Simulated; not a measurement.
# Si2S2Sc2, PBE: a self-consistent calculation at fixed positions

Program: an electronic-structure code (development build), plane waves with its own PAW datasets. The cell is a known structure type with other elements put in, then strained and with its atoms displaced. It was generated, and needn't be a real material.

## Input

Lengths are in Å, energies in eV and positions fractional. Keys for the starting density, mixing and convergence are left out.

```yaml
crystal:
  lattice:
    - [3.616997, 0.01257, -0.003172]
    - [0.01257, 3.638734, 0.0062]
    - [-0.00721, 0.014095, 8.342613]
  atoms:
    - { symbol: Si, position: [0.000134, 0.989888, 0.003008] }
    - { symbol: Si, position: [0.517358, 0.501327, 0.997598] }
    - { symbol: S, position: [0.018062, 0.508666, 0.617175] }
    - { symbol: S, position: [0.502461, 0.983669, 0.37491] }
    - { symbol: Sc, position: [0.003404, 0.481551, 0.270992] }
    - { symbol: Sc, position: [0.495948, 0.979484, 0.730347] }
kpoints:
  mp_grid: { grid: [5, 5, 2], shift: [0.0, 0.0, 0.5] }
magnetization:
  spin_polarized: false
scf:
  occupations: { method: fermi_dirac, width: 0.0175 }
  lower_state_search: "off"
hamiltonian:
  pseudopotentials: { kind: paw }
  xc: pbe
basis:
  ecutwfc: 420
```

## Result

- Free energy: -7353.8975 eV per cell, -1225.6496 eV per atom (its zero depends on the PAW datasets)
- Energy extrapolated to zero smearing: -7353.8956 eV per cell
- Valence electrons: 42
- k-points at the start of the run: 25
- Spin: not polarised

Electrons near each atom are the smooth valence density's integral over a sphere (radii in Å: Si 1.40, S 1.32, Sc 1.40). The spheres may overlap, only waves up to 11 Å⁻¹ are summed, and the values aren't ionic charges.

| Atom | Electrons |
|---|---|
| Si 1 | 3.37 |
| Si 2 | 3.37 |
| S 3 | 5.32 |
| S 4 | 5.32 |
| Sc 5 | 9.51 |
| Sc 6 | 9.50 |

Long-wave Fourier components of the smooth valence density, as its integral over the cell times exp(-iG·r), in electrons:

| h k l | d, Å | Re | Im |
|---|---|---|---|
| 0 0 1 | 8.343 | -3.60 | -0.20 |
| 0 0 2 | 4.171 | -10.8 | 0.13 |
| 0 1 0 | 3.639 | -0.04 | 0.78 |
| 1 0 0 | 3.617 | 0.00 | -0.49 |
| 0 1 1 | 3.339 | -1.39 | 8.84 |
| 0 1 -1 | 3.331 | 1.73 | -9.33 |
| 1 0 -1 | 3.321 | -0.45 | 9.71 |
| 1 0 1 | 3.316 | 0.17 | -8.84 |
| 0 0 3 | 2.781 | 8.89 | 0.17 |
| 0 1 2 | 2.747 | 0.02 | 1.53 |
| 0 1 -2 | 2.737 | -0.49 | -1.54 |
| 1 0 -2 | 2.735 | 0.55 | 1.94 |
| 1 0 2 | 2.730 | -0.05 | -1.25 |
| 1 1 0 | 2.574 | -13.5 | -1.24 |

This state isn't known to be the ground state.
